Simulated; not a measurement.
# Y2Co4, PBE: a self-consistent calculation at fixed positions

Program: an electronic-structure code (development build), plane waves with its own PAW datasets. The cell is a known structure type with other elements put in, at an estimated volume. It was generated, and needn't be a real material.

## Input

Lengths are in Å, energies in eV and positions fractional. Keys for the starting density, mixing and convergence are left out.

```yaml
crystal:
  lattice:
    - [0.0, 3.62932, 3.62932]
    - [3.62932, 0.0, 3.62932]
    - [3.62932, 3.62932, 0.0]
  atoms:
    - { symbol: "Y", position: [0.0, 0.0, 0.0] }
    - { symbol: "Y", position: [0.25, 0.25, 0.25] }
    - { symbol: Co, position: [0.625, 0.625, 0.625] }
    - { symbol: Co, position: [0.125, 0.625, 0.625] }
    - { symbol: Co, position: [0.625, 0.625, 0.125] }
    - { symbol: Co, position: [0.625, 0.125, 0.625] }
kpoints:
  mp_grid: { grid: [4, 4, 4], shift: [0.0, 0.0, 0.0] }
magnetization:
  spin_polarized: false
scf:
  occupations: { method: fermi_dirac }
  lower_state_search: "off"
hamiltonian:
  pseudopotentials: { kind: paw }
  xc: pbe
basis:
  ecutwfc: 420
```

## Result

- Free energy: -28202.9190 eV per cell, -4700.4865 eV per atom (its zero depends on the PAW datasets)
- Energy extrapolated to zero smearing: -28202.7634 eV per cell
- Valence electrons: 90
- k-points at the start of the run: 8
- Spin: not polarised

Electrons near each atom are the smooth valence density's integral over a sphere (radii in Å: Y 1.40, Co 1.39). The spheres may overlap, only waves up to 11 Å⁻¹ are summed, and the values aren't ionic charges.

| Atom | Electrons |
|---|---|
| Y 1 | 9.08 |
| Y 2 | 9.08 |
| Co 3 | 16.72 |
| Co 4 | 16.72 |
| Co 5 | 16.72 |
| Co 6 | 16.72 |

Long-wave Fourier components of the smooth valence density, as its integral over the cell times exp(-iG·r), in electrons:

| h k l | d, Å | Re | Im |
|---|---|---|---|
| 0 0 1 | 4.191 | -13.2 | 13.2 |
| 0 1 0 | 4.191 | -13.2 | 13.2 |
| 1 0 0 | 4.191 | -13.2 | 13.2 |
| 1 1 1 | 4.191 | -13.2 | -13.2 |
| 0 1 -1 | 2.566 | 8.52 | 0.00 |
| 1 0 -1 | 2.566 | 8.52 | 0.00 |
| 1 1 2 | 2.566 | 8.52 | 0.00 |
| 1 2 1 | 2.566 | 8.52 | 0.00 |
| 1 -1 0 | 2.566 | 8.52 | 0.00 |
| 2 1 1 | 2.566 | 8.52 | 0.00 |
| 0 1 2 | 2.189 | 17.9 | 17.9 |
| 0 2 1 | 2.189 | 17.9 | 17.9 |
| 1 0 2 | 2.189 | 17.9 | 17.9 |
| 1 1 -1 | 2.189 | 17.9 | -17.9 |

This state isn't known to be the ground state.
